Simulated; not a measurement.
# CaCN2, r2SCAN: a self-consistent calculation at fixed positions

Program: an electronic-structure code (development build), plane waves with its own PAW datasets. The cell matches entry 1539973 of the Crystallography Open Database, at 0.976 times its volume per atom.

## Input

Lengths are in Å, energies in eV and positions fractional. Keys for the starting density, mixing and convergence are left out.

```yaml
crystal:
  lattice:
    - [5.30649593, 0.0, 0.0]
    - [4.03689446, 3.44418366, 0.0]
    - [4.03689446, 1.48809024, 3.10611524]
  atoms:
    - { symbol: Ca, position: [0.0, 0.0, 0.0] }
    - { symbol: C, position: [0.5, 0.5, 0.5] }
    - { symbol: "N", position: [0.415, 0.415, 0.415] }
    - { symbol: "N", position: [0.585, 0.585, 0.585] }
kpoints:
  mp_grid: { grid: [6, 6, 6], shift: [0.5, 0.5, 0.5] }
magnetization:
  spin_polarized: false
scf:
  occupations: { method: methfessel_paxton, width: 0.0131 }
  lower_state_search: "off"
hamiltonian:
  pseudopotentials: { kind: paw }
  xc: r2scan
basis:
  ecutwfc: 500
```

## Result

- Free energy: -2847.0346 eV per cell, -711.7586 eV per atom (its zero depends on the PAW datasets)
- Energy extrapolated to zero smearing: -2847.0346 eV per cell
- Valence electrons: 24
- k-points at the start of the run: 28
- Spin: not polarised

Electrons near each atom are the smooth valence density's integral over a sphere (radii in Å: Ca 1.40, C 1.06, N 1.02). The spheres may overlap, only waves up to 11 Å⁻¹ are summed, and the values aren't ionic charges.

| Atom | Electrons |
|---|---|
| Ca 1 | 8.54 |
| C 2 | 5.15 |
| N 3 | 5.36 |
| N 4 | 5.36 |

Long-wave Fourier components of the smooth valence density, as its integral over the cell times exp(-iG·r), in electrons:

| h k l | d, Å | Re | Im |
|---|---|---|---|
| 1 1 1 | 4.865 | 4.90 | 0.00 |
| 0 0 1 | 3.106 | -2.62 | 0.00 |
| 0 1 0 | 3.106 | -2.62 | 0.00 |
| 1 0 0 | 3.106 | -2.62 | 0.00 |
| 1 1 0 | 2.914 | 10.8 | 0.00 |
| 1 0 1 | 2.914 | 10.8 | 0.00 |
| 0 1 1 | 2.914 | 10.8 | 0.00 |
| 2 2 2 | 2.433 | 0.51 | 0.00 |
| 1 1 2 | 2.397 | 3.14 | 0.00 |
| 1 2 1 | 2.397 | 3.14 | 0.00 |
| 2 1 1 | 2.397 | 3.14 | 0.00 |
| 2 1 2 | 2.150 | 6.99 | 0.00 |
| 2 2 1 | 2.150 | 6.99 | 0.00 |
| 1 2 2 | 2.150 | 6.99 | 0.00 |

This state isn't known to be the ground state.
